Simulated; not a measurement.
# Au2Cs4S4, PBE: a self-consistent calculation at fixed positions

Program: an electronic-structure code (development build), plane waves with its own PAW datasets. The cell is a known structure type with other elements put in, at an estimated volume. It was generated, and needn't be a real material.

## Input

Lengths are in Å, energies in eV and positions fractional. Keys for the starting density, mixing and convergence are left out.

```yaml
crystal:
  lattice:
    - [7.987396, 0.0, 0.0]
    - [0.0, 10.080929, 0.0]
    - [0.0, 0.0, 4.597517]
  atoms:
    - { symbol: Au, position: [0.5, 0.5, 0.0] }
    - { symbol: Au, position: [0.0, 0.0, 0.0] }
    - { symbol: Cs, position: [0.39222, 0.83311, 0.5] }
    - { symbol: Cs, position: [0.60778, 0.16689, 0.5] }
    - { symbol: Cs, position: [0.89222, 0.66689, 0.5] }
    - { symbol: Cs, position: [0.10778, 0.33311, 0.5] }
    - { symbol: S, position: [0.23025, 0.59445, 0.0] }
    - { symbol: S, position: [0.76975, 0.40555, 0.0] }
    - { symbol: S, position: [0.73025, 0.90555, 0.0] }
    - { symbol: S, position: [0.26975, 0.09445, 0.0] }
kpoints:
  mp_grid: { grid: [3, 2, 4], shift: [0.0, 0.0, 0.5] }
magnetization:
  spin_polarized: false
scf:
  occupations: { method: fermi_dirac }
  lower_state_search: "off"
hamiltonian:
  pseudopotentials: { kind: paw }
  xc: pbe
basis:
  ecutwfc: 420
```

## Result

- Free energy: -52597.3581 eV per cell, -5259.7358 eV per atom (its zero depends on the PAW datasets)
- Energy extrapolated to zero smearing: -52597.1734 eV per cell
- Valence electrons: 98
- k-points at the start of the run: 8
- Spin: not polarised

Electrons near each atom are the smooth valence density's integral over a sphere (radii in Å: Au 1.40, Cs 1.40, S 1.32). The spheres may overlap, only waves up to 11 Å⁻¹ are summed, and the values aren't ionic charges.

| Atom | Electrons |
|---|---|
| Au 1 | 17.82 |
| Au 2 | 17.82 |
| Cs 3 | 6.69 |
| Cs 4 | 6.69 |
| Cs 5 | 6.69 |
| Cs 6 | 6.69 |
| S 7 | 5.22 |
| S 8 | 5.22 |
| S 9 | 5.22 |
| S 10 | 5.22 |

Long-wave Fourier components of the smooth valence density, as its integral over the cell times exp(-iG·r), in electrons:

| h k l | d, Å | Re | Im |
|---|---|---|---|
| 1 1 0 | 6.261 | 21.1 | 0.00 |
| 1 -1 0 | 6.261 | 21.1 | 0.00 |
| 0 2 0 | 5.040 | 26.9 | 0.00 |
| 0 0 1 | 4.598 | 26.3 | 0.00 |
| 1 2 0 | 4.263 | -4.30 | 0.00 |
| 1 -2 0 | 4.263 | 4.30 | 0.00 |
| 2 0 0 | 3.994 | 17.5 | 0.00 |
| 2 1 0 | 3.713 | -12.5 | 0.00 |
| 2 -1 0 | 3.713 | 12.5 | 0.00 |
| 1 1 1 | 3.706 | 32.4 | 0.00 |
| 1 1 -1 | 3.706 | 32.4 | 0.00 |
| 1 -1 1 | 3.706 | 32.4 | 0.00 |
| 1 -1 -1 | 3.706 | 32.4 | 0.00 |
| 0 2 1 | 3.397 | 37.9 | 0.00 |

This state isn't known to be the ground state.
